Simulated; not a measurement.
# TeS, RPBE: a self-consistent calculation at fixed positions

Program: an electronic-structure code (development build), plane waves with its own PAW datasets. The system is an isolated atom, molecule or cluster in a periodic box.

## Input

Lengths are in Å, energies in eV and positions fractional. Keys for the starting density, mixing and convergence are left out.

```yaml
crystal:
  lattice:
    - [11.249996, 0.0, 0.0]
    - [0.0, 11.633494, 0.0]
    - [0.0, 0.0, 10.29528]
  atoms:
    - { symbol: Te, position: [0.422645757, 0.427765872, 0.483173321], spin: 2.0 }
    - { symbol: S, position: [0.577354243, 0.572234128, 0.516826679], spin: 2.0 }
kpoints:
  mp_grid: { grid: [1, 1, 1], shift: [0.0, 0.0, 0.0] }
magnetization:
  spin_polarized: true
scf:
  occupations: { method: fermi_dirac }
hamiltonian:
  pseudopotentials: { kind: paw }
  xc: rpbe
basis:
  ecutwfc: 420
```

## Result

- Free energy: -7893.1850 eV per cell, -3946.5925 eV per atom (its zero depends on the PAW datasets)
- Energy extrapolated to zero smearing: -7893.1799 eV per cell
- Valence electrons: 22
- k-points at the start of the run: 1
- Spin: collinear
- Total spin moment of the cell: about 2.0 μB

Electrons near each atom are the smooth valence density's integral over a sphere (radii in Å: Te 1.40, S 1.32). The spheres may overlap, only waves up to 11 Å⁻¹ are summed, and the values aren't ionic charges. The spin moments are the program's own, from other spheres that don't overlap.

| Atom | Electrons | Spin moment, μB |
|---|---|---|
| Te 1 | 13.90 | 0.38 |
| S 2 | 4.99 | 0.55 |

Long-wave Fourier components of the smooth valence density, as its integral over the cell times exp(-iG·r), in electrons:

| h k l | d, Å | Re | Im |
|---|---|---|---|
| 0 1 0 | 11.633 | -18.9 | -4.12 |
| 1 0 0 | 11.250 | -18.5 | -4.38 |
| 0 0 1 | 10.295 | -20.5 | -0.98 |
| 1 1 0 | 8.087 | 11.9 | 7.35 |
| 1 -1 0 | 8.087 | 19.9 | 0.29 |
| 0 1 1 | 7.710 | 16.8 | 4.80 |
| 0 1 -1 | 7.710 | 18.5 | 3.08 |
| 1 0 1 | 7.595 | 16.4 | 5.03 |
| 1 0 -1 | 7.595 | 18.3 | 3.35 |
| 1 1 1 | 6.360 | -9.53 | -7.59 |
| 1 1 -1 | 6.360 | -12.7 | -6.50 |
| 1 -1 1 | 6.360 | -18.6 | -1.20 |
| 1 -1 -1 | 6.360 | -18.7 | 0.64 |
| 0 2 0 | 5.817 | 11.3 | 6.79 |

This state isn't known to be the ground state.
